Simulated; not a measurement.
# LuMn6Ge6, r2SCAN: a self-consistent calculation at fixed positions

Program: an electronic-structure code (development build), plane waves with its own PAW datasets. The cell matches entry 1006095 of the Crystallography Open Database, at 0.997 times its volume per atom.

## Input

Lengths are in Å, energies in eV and positions fractional. Keys for the starting density, mixing and convergence are left out.

```yaml
crystal:
  lattice:
    - [5.194235, 0.0, 0.0]
    - [-2.597117, 4.498344, 0.0]
    - [0.0, 0.0, 8.107589]
  atoms:
    - { symbol: Lu, position: [0.0, 0.0, 0.0] }
    - { symbol: Mn, position: [0.5, 0.0, 0.2489] }
    - { symbol: Mn, position: [0.5, 0.5, 0.2489] }
    - { symbol: Mn, position: [0.0, 0.5, 0.2489] }
    - { symbol: Mn, position: [0.0, 0.5, 0.7511] }
    - { symbol: Mn, position: [0.5, 0.5, 0.7511] }
    - { symbol: Mn, position: [0.5, 0.0, 0.7511] }
    - { symbol: Ge, position: [0.3333, 0.6667, 0.5] }
    - { symbol: Ge, position: [0.6666, 0.3333, 0.5] }
    - { symbol: Ge, position: [0.3333, 0.6667, 0.0] }
    - { symbol: Ge, position: [0.6666, 0.3333, 0.0] }
    - { symbol: Ge, position: [0.0, 0.0, 0.3423] }
    - { symbol: Ge, position: [0.0, 0.0, 0.6577] }
kpoints:
  mp_grid: { grid: [4, 4, 3], shift: [0.0, 0.0, 0.0] }
magnetization:
  spin_polarized: false
scf:
  occupations: { method: cold, width: 0.0497 }
  lower_state_search: "off"
hamiltonian:
  pseudopotentials: { kind: paw }
  xc: r2scan
basis:
  ecutwfc: 500
```

## Result

- Free energy: -63983.8151 eV per cell, -4921.8319 eV per atom (its zero depends on the PAW datasets)
- Energy extrapolated to zero smearing: -63983.8157 eV per cell
- Valence electrons: 199
- k-points at the start of the run: 14
- Spin: not polarised

Electrons near each atom are the smooth valence density's integral over a sphere (radii in Å: Lu 1.40, Mn 1.40, Ge 1.40). The spheres may overlap, only waves up to 11 Å⁻¹ are summed, and the values aren't ionic charges.

| Atom | Electrons |
|---|---|
| Lu 1 | 22.94 |
| Mn 2 | 14.82 |
| Mn 3 | 14.82 |
| Mn 4 | 14.82 |
| Mn 5 | 14.82 |
| Mn 6 | 14.82 |
| Mn 7 | 14.82 |
| Ge 8 | 13.14 |
| Ge 9 | 13.14 |
| Ge 10 | 13.32 |
| Ge 11 | 13.32 |
| Ge 12 | 13.06 |
| Ge 13 | 13.06 |

Long-wave Fourier components of the smooth valence density, as its integral over the cell times exp(-iG·r), in electrons:

| h k l | d, Å | Re | Im |
|---|---|---|---|
| 0 0 1 | 8.108 | 9.63 | 0.00 |
| 0 1 0 | 4.498 | -4.53 | 0.00 |
| 1 -1 0 | 4.498 | -4.54 | -0.01 |
| 1 0 0 | 4.498 | -4.54 | -0.01 |
| 0 0 2 | 4.054 | -17.2 | 0.00 |
| 0 1 1 | 3.933 | 7.34 | 0.00 |
| 0 1 -1 | 3.933 | 7.34 | 0.00 |
| 1 -1 1 | 3.933 | 7.34 | 0.00 |
| 1 -1 -1 | 3.933 | 7.34 | 0.00 |
| 1 0 1 | 3.933 | 7.34 | 0.00 |
| 1 0 -1 | 3.933 | 7.34 | 0.00 |
| 0 1 2 | 3.011 | 11.0 | 0.00 |
| 0 1 -2 | 3.011 | 11.0 | 0.00 |
| 1 0 2 | 3.011 | 11.0 | -0.01 |

This state isn't known to be the ground state.
